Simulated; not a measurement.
# O2Rb2Hg, r2SCAN with spin-orbit coupling: a self-consistent calculation at fixed positions

Program: an electronic-structure code (development build), plane waves with its own PAW datasets. The cell matches entry 1537429 of the Crystallography Open Database, at 1.004 times its volume per atom.

## Input

Lengths are in Å, energies in eV and positions fractional. Keys for the starting density, mixing and convergence are left out.

```yaml
crystal:
  lattice:
    - [0.0, 4.135196, 0.0]
    - [4.135196, 0.0, 0.0]
    - [2.067598, 2.067598, -7.103926]
  atoms:
    - { symbol: O, position: [0.138, 0.138, 0.724] }
    - { symbol: O, position: [0.862, 0.862, 0.276] }
    - { symbol: Rb, position: [0.338, 0.338, 0.324] }
    - { symbol: Rb, position: [0.662, 0.662, 0.676] }
    - { symbol: Hg, position: [0.0, 0.0, 0.0] }
kpoints:
  mp_grid: { grid: [5, 5, 3], shift: [0.5, 0.5, 0.0] }
magnetization:
  noncollinear: true
  spin_orbit: true
scf:
  occupations: { method: fermi_dirac, width: 0.1104 }
hamiltonian:
  pseudopotentials: { kind: paw_fr }
  xc: r2scan
basis:
  ecutwfc: 500
```

## Result

- Free energy: -21488.5799 eV per cell, -4297.7160 eV per atom (its zero depends on the PAW datasets)
- Energy extrapolated to zero smearing: -21488.5799 eV per cell
- Valence electrons: 50
- k-points at the start of the run: 24
- Spin: spinor wavefunctions, with every site's spin moment under 0.01 μB

Electrons near each atom are the smooth valence density's integral over a sphere (radii in Å: O 0.95, Rb 1.40, Hg 1.40). The spheres may overlap, only waves up to 11 Å⁻¹ are summed, and the values aren't ionic charges.

| Atom | Electrons |
|---|---|
| O 1 | 5.61 |
| O 2 | 5.61 |
| Rb 3 | 7.48 |
| Rb 4 | 7.48 |
| Hg 5 | 18.91 |

Long-wave Fourier components of the smooth valence density, as its integral over the cell times exp(-iG·r), in electrons:

| h k l | d, Å | Re | Im |
|---|---|---|---|
| 0 0 1 | 7.104 | 9.36 | 0.00 |
| 0 1 0 | 3.970 | 16.0 | 0.00 |
| 0 1 1 | 3.970 | 16.0 | 0.00 |
| 1 0 0 | 3.970 | 16.0 | 0.00 |
| 1 0 1 | 3.970 | 16.0 | 0.00 |
| 0 0 2 | 3.552 | -1.77 | 0.00 |
| 0 1 2 | 3.115 | 13.6 | 0.00 |
| 0 1 -1 | 3.115 | 13.6 | 0.00 |
| 1 0 2 | 3.115 | 13.6 | 0.00 |
| 1 0 -1 | 3.115 | 13.6 | 0.00 |
| 1 1 1 | 2.924 | 29.1 | 0.00 |
| 1 -1 0 | 2.924 | 29.1 | 0.00 |
| 1 1 0 | 2.704 | 6.68 | 0.00 |
| 1 1 2 | 2.704 | 6.68 | 0.00 |

This state isn't known to be the ground state.
